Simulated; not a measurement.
# Na5SeCoO2, r2SCAN: a self-consistent calculation at fixed positions

Program: an electronic-structure code (development build), plane waves with its own PAW datasets. The cell is disordered. It was generated, and needn't be a real material.

## Input

Lengths are in Å, energies in eV and positions fractional. Keys for the starting density, mixing and convergence are left out.

```yaml
crystal:
  lattice:
    - [5.41031, 1.555968, 0.89915]
    - [-4.162346, 4.638196, -0.767968]
    - [-1.724458, -0.154744, 5.954024]
  atoms:
    - { symbol: Na, position: [0.894628, 0.265213, 0.665192] }
    - { symbol: Se, position: [0.480249, 0.327473, 0.837864] }
    - { symbol: Na, position: [0.52711, 0.949394, 0.26935] }
    - { symbol: Na, position: [0.633275, 0.499707, 0.321984] }
    - { symbol: Na, position: [0.038095, 0.019696, 0.074729] }
    - { symbol: Na, position: [0.20388, 0.849873, 0.672249] }
    - { symbol: Co, position: [0.107382, 0.463401, 0.258665] }
    - { symbol: O, position: [0.874724, 0.585272, 0.989609] }
    - { symbol: O, position: [0.359219, 0.543068, 0.595364] }
kpoints:
  mp_grid: { grid: [4, 3, 3], shift: [0.0, 0.0, 0.0] }
magnetization:
  spin_polarized: false
scf:
  occupations: { method: fermi_dirac, width: 0.011 }
  lower_state_search: "off"
hamiltonian:
  pseudopotentials: { kind: paw }
  xc: r2scan
basis:
  ecutwfc: 500
```

## Result

- Free energy: -19185.0562 eV per cell, -2131.6729 eV per atom (its zero depends on the PAW datasets)
- Energy extrapolated to zero smearing: -19185.0544 eV per cell
- Valence electrons: 90
- k-points at the start of the run: 19
- Spin: not polarised

Electrons near each atom are the smooth valence density's integral over a sphere (radii in Å: Na 1.40, Se 1.40, Co 1.39, O 0.95). The spheres may overlap, only waves up to 11 Å⁻¹ are summed, and the values aren't ionic charges.

| Atom | Electrons |
|---|---|
| Na 1 | 8.27 |
| Se 2 | 14.84 |
| Na 3 | 8.24 |
| Na 4 | 8.28 |
| Na 5 | 8.29 |
| Na 6 | 8.24 |
| Co 7 | 16.08 |
| O 8 | 5.44 |
| O 9 | 5.45 |

Long-wave Fourier components of the smooth valence density, as its integral over the cell times exp(-iG·r), in electrons:

| h k l | d, Å | Re | Im |
|---|---|---|---|
| 0 0 1 | 6.156 | 2.50 | -4.66 |
| 0 1 0 | 5.617 | -20.7 | -11.7 |
| 1 0 0 | 5.070 | 1.66 | -9.07 |
| 1 -1 0 | 5.040 | -4.66 | -3.27 |
| 0 1 -1 | 4.161 | -3.67 | -9.74 |
| 1 0 -1 | 4.142 | 2.34 | 12.0 |
| 0 1 1 | 4.138 | 12.9 | 0.95 |
| 1 -1 -1 | 4.115 | -5.28 | -20.5 |
| 1 0 1 | 3.719 | 6.76 | -4.60 |
| 1 -1 1 | 3.715 | 26.8 | -7.30 |
| 1 1 0 | 3.134 | 5.77 | 1.05 |
| 1 -2 0 | 3.113 | -5.04 | 3.01 |
| 0 0 2 | 3.078 | -25.2 | -2.34 |
| 1 1 -1 | 2.876 | -0.89 | -18.1 |

This state isn't known to be the ground state.
